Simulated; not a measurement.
# Ga4Ti2Lu, a composed functional: a self-consistent calculation at fixed positions

Program: an electronic-structure code (development build), plane waves with its own PAW datasets. The cell is a known structure type with other elements put in, at an estimated volume. It was generated, and needn't be a real material.

## Input

Lengths are in Å, energies in eV and positions fractional. Keys for the starting density, mixing and convergence are left out.

```yaml
crystal:
  lattice:
    - [0.0, 0.0, 5.493161]
    - [3.367197, -3.367197, 2.746581]
    - [3.367197, 3.367197, -2.746581]
  atoms:
    - { symbol: Ga, position: [0.3, 0.0, 0.6] }
    - { symbol: Ga, position: [0.3, 0.4, 0.0] }
    - { symbol: Ga, position: [0.7, 0.0, 0.4] }
    - { symbol: Ga, position: [0.7, 0.6, 0.0] }
    - { symbol: Ti, position: [0.75, 0.5, 0.5] }
    - { symbol: Ti, position: [0.25, 0.5, 0.5] }
    - { symbol: Lu, position: [0.0, 0.0, 0.0] }
kpoints:
  mp_grid: { grid: [3, 2, 2], shift: [0, 0, 0] }
magnetization:
  spin_polarized: false
scf:
  occupations: { method: gaussian, width: 0.146 }
hamiltonian:
  pseudopotentials: { kind: paw }
  xc: { exchange: pbe, correlation: pbe, exx: { coeff: 0.49, omega: 0.2 } }
basis:
  ecutwfc: 420
```

## Result

The hybrid ran on the mesh above. Its free energy and density were then corrected to a 4×4×4 mesh, by adding the change that a PBE run showed between the two meshes.

- Free energy: -34869.5306 eV per cell, -4981.3615 eV per atom (its zero depends on the PAW datasets)
- Valence electrons: 101
- k-points at the start of the run: 6
- Spin: not polarised

Electrons near each atom are the smooth valence density's integral over a sphere (radii in Å: Ga 1.40, Ti 1.40, Lu 1.40). The spheres may overlap, only waves up to 11 Å⁻¹ are summed, and the values aren't ionic charges.

| Atom | Electrons |
|---|---|
| Ga 1 | 12.21 |
| Ga 2 | 12.21 |
| Ga 3 | 12.21 |
| Ga 4 | 12.21 |
| Ti 5 | 10.80 |
| Ti 6 | 10.80 |
| Lu 7 | 22.72 |

Long-wave Fourier components of the smooth valence density, as its integral over the cell times exp(-iG·r), in electrons:

| h k l | d, Å | Re | Im |
|---|---|---|---|
| 0 0 1 | 4.762 | 5.92 | 0.00 |
| 0 1 0 | 4.762 | 5.92 | 0.00 |
| 1 0 0 | 4.257 | 7.10 | 0.00 |
| 1 1 0 | 4.257 | 7.12 | 0.00 |
| 1 0 -1 | 4.257 | 7.12 | 0.00 |
| 1 1 -1 | 4.257 | 7.12 | 0.00 |
| 0 1 -1 | 3.367 | 2.69 | 0.00 |
| 0 1 1 | 3.367 | 2.75 | 0.00 |
| 2 1 -1 | 2.747 | 38.2 | 0.00 |
| 1 0 1 | 2.641 | 24.2 | 0.00 |
| 1 0 -2 | 2.641 | 24.2 | 0.00 |
| 1 1 1 | 2.641 | 24.2 | 0.00 |
| 1 1 -2 | 2.641 | 24.2 | 0.00 |
| 1 2 0 | 2.641 | 24.2 | 0.00 |

This state isn't known to be the ground state.
